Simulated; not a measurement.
# Bi2, r2SCAN: a self-consistent calculation at fixed positions

Program: an electronic-structure code (development build), plane waves with its own PAW datasets. The cell is a known structure type with other elements put in, then strained and with its atoms displaced. It was generated, and needn't be a real material.

## Input

Lengths are in Å, energies in eV and positions fractional. Keys for the starting density, mixing and convergence are left out.

```yaml
crystal:
  lattice:
    - [3.254378, 2.947361, 0.101633]
    - [3.304818, -3.002437, 0.152778]
    - [1.013499, 0.016386, -3.078352]
  atoms:
    - { symbol: Bi, position: [0.260503, 0.248664, 0.839116] }
    - { symbol: Bi, position: [0.738842, 0.690934, 0.154411] }
kpoints:
  mp_grid: { grid: [4, 4, 6], shift: [0.0, 0.0, 0.5] }
magnetization:
  spin_polarized: false
scf:
  occupations: { method: fermi_dirac }
  lower_state_search: "off"
hamiltonian:
  pseudopotentials: { kind: paw }
  xc: r2scan
basis:
  ecutwfc: 500
```

## Result

- Free energy: -24821.7222 eV per cell, -12410.8611 eV per atom (its zero depends on the PAW datasets)
- Energy extrapolated to zero smearing: -24821.7079 eV per cell
- Valence electrons: 30
- k-points at the start of the run: 48
- Spin: not polarised

Electrons near each atom are the smooth valence density's integral over a sphere (radii in Å: Bi 1.40). The spheres may overlap, only waves up to 11 Å⁻¹ are summed, and the values aren't ionic charges.

| Atom | Electrons |
|---|---|
| Bi 1 | 12.84 |
| Bi 2 | 12.84 |

Long-wave Fourier components of the smooth valence density, as its integral over the cell times exp(-iG·r), in electrons:

| h k l | d, Å | Re | Im |
|---|---|---|---|
| 0 1 0 | 4.374 | -3.80 | -0.73 |
| 1 0 0 | 4.284 | -1.43 | 0.00 |
| 1 1 0 | 3.154 | -15.8 | -3.07 |
| 0 0 1 | 3.115 | 9.02 | 0.18 |
| 1 -1 0 | 2.974 | 15.2 | -2.90 |
| 1 0 1 | 2.798 | 11.6 | 0.26 |
| 0 1 1 | 2.784 | 10.2 | 2.19 |
| 1 1 1 | 2.605 | -9.59 | -2.07 |
| 0 1 -1 | 2.346 | -10.4 | -1.78 |
| 1 0 -1 | 2.310 | -9.75 | 0.18 |
| 0 2 0 | 2.187 | -8.85 | -3.53 |
| 1 -1 1 | 2.168 | 4.44 | -0.75 |
| 2 0 0 | 2.142 | -9.76 | -0.04 |
| 1 -1 -1 | 2.134 | 6.07 | -1.28 |

This state isn't known to be the ground state.
